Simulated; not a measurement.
# Ba2F2Zn2P2, a composed functional: a self-consistent calculation at fixed positions

Program: an electronic-structure code (development build), plane waves with its own PAW datasets. The cell is a known structure type with other elements put in, at an estimated volume. It was generated, and needn't be a real material.

## Input

Lengths are in Å, energies in eV and positions fractional. Keys for the starting density, mixing and convergence are left out.

```yaml
crystal:
  lattice:
    - [4.164459, 0.0, 0.0]
    - [0.0, 4.164459, 0.0]
    - [0.0, 0.0, 9.308486]
  atoms:
    - { symbol: Ba, position: [0.25, 0.25, 0.3424] }
    - { symbol: Ba, position: [0.75, 0.75, 0.6576] }
    - { symbol: F, position: [0.25, 0.75, 0.5] }
    - { symbol: F, position: [0.75, 0.25, 0.5] }
    - { symbol: Zn, position: [0.25, 0.75, 0.0] }
    - { symbol: Zn, position: [0.75, 0.25, 0.0] }
    - { symbol: P, position: [0.75, 0.75, 0.1642] }
    - { symbol: P, position: [0.25, 0.25, 0.8358] }
kpoints:
  mp_grid: { grid: [4, 4, 2], shift: [0.5, 0.5, 0.0] }
magnetization:
  spin_polarized: false
scf:
  occupations: { method: fermi_dirac }
  lower_state_search: "off"
hamiltonian:
  pseudopotentials: { kind: paw }
  xc: { exchange: r2scan, correlation: pbe }
basis:
  ecutwfc: 500
```

## Result

- Free energy: -21727.0090 eV per cell, -2715.8761 eV per atom (its zero depends on the PAW datasets)
- Energy extrapolated to zero smearing: -21727.0090 eV per cell
- Valence electrons: 68
- k-points at the start of the run: 6
- Spin: not polarised

Electrons near each atom are the smooth valence density's integral over a sphere (radii in Å: Ba 1.40, F 0.96, Zn 1.40, P 1.39). The spheres may overlap, only waves up to 11 Å⁻¹ are summed, and the values aren't ionic charges.

| Atom | Electrons |
|---|---|
| Ba 1 | 7.39 |
| Ba 2 | 7.39 |
| F 3 | 6.78 |
| F 4 | 6.78 |
| Zn 5 | 11.16 |
| Zn 6 | 11.16 |
| P 7 | 4.53 |
| P 8 | 4.53 |

Long-wave Fourier components of the smooth valence density, as its integral over the cell times exp(-iG·r), in electrons:

| h k l | d, Å | Re | Im |
|---|---|---|---|
| 0 0 1 | 9.309 | 4.31 | 0.00 |
| 0 0 2 | 4.654 | 24.9 | 0.00 |
| 0 1 1 | 3.801 | -3.41 | 0.00 |
| 0 1 -1 | 3.801 | 3.41 | 0.00 |
| 1 0 1 | 3.801 | -3.41 | 0.00 |
| 1 0 -1 | 3.801 | 3.41 | 0.00 |
| 0 1 2 | 3.103 | 10.2 | 0.00 |
| 0 1 -2 | 3.103 | -10.2 | 0.00 |
| 1 0 2 | 3.103 | 10.2 | 0.00 |
| 1 0 -2 | 3.103 | -10.2 | 0.00 |
| 0 0 3 | 3.103 | 9.12 | 0.00 |
| 1 1 0 | 2.945 | 17.6 | 0.00 |
| 1 -1 0 | 2.945 | -17.6 | 0.00 |
| 1 1 1 | 2.808 | 7.29 | 0.00 |

This state isn't known to be the ground state.
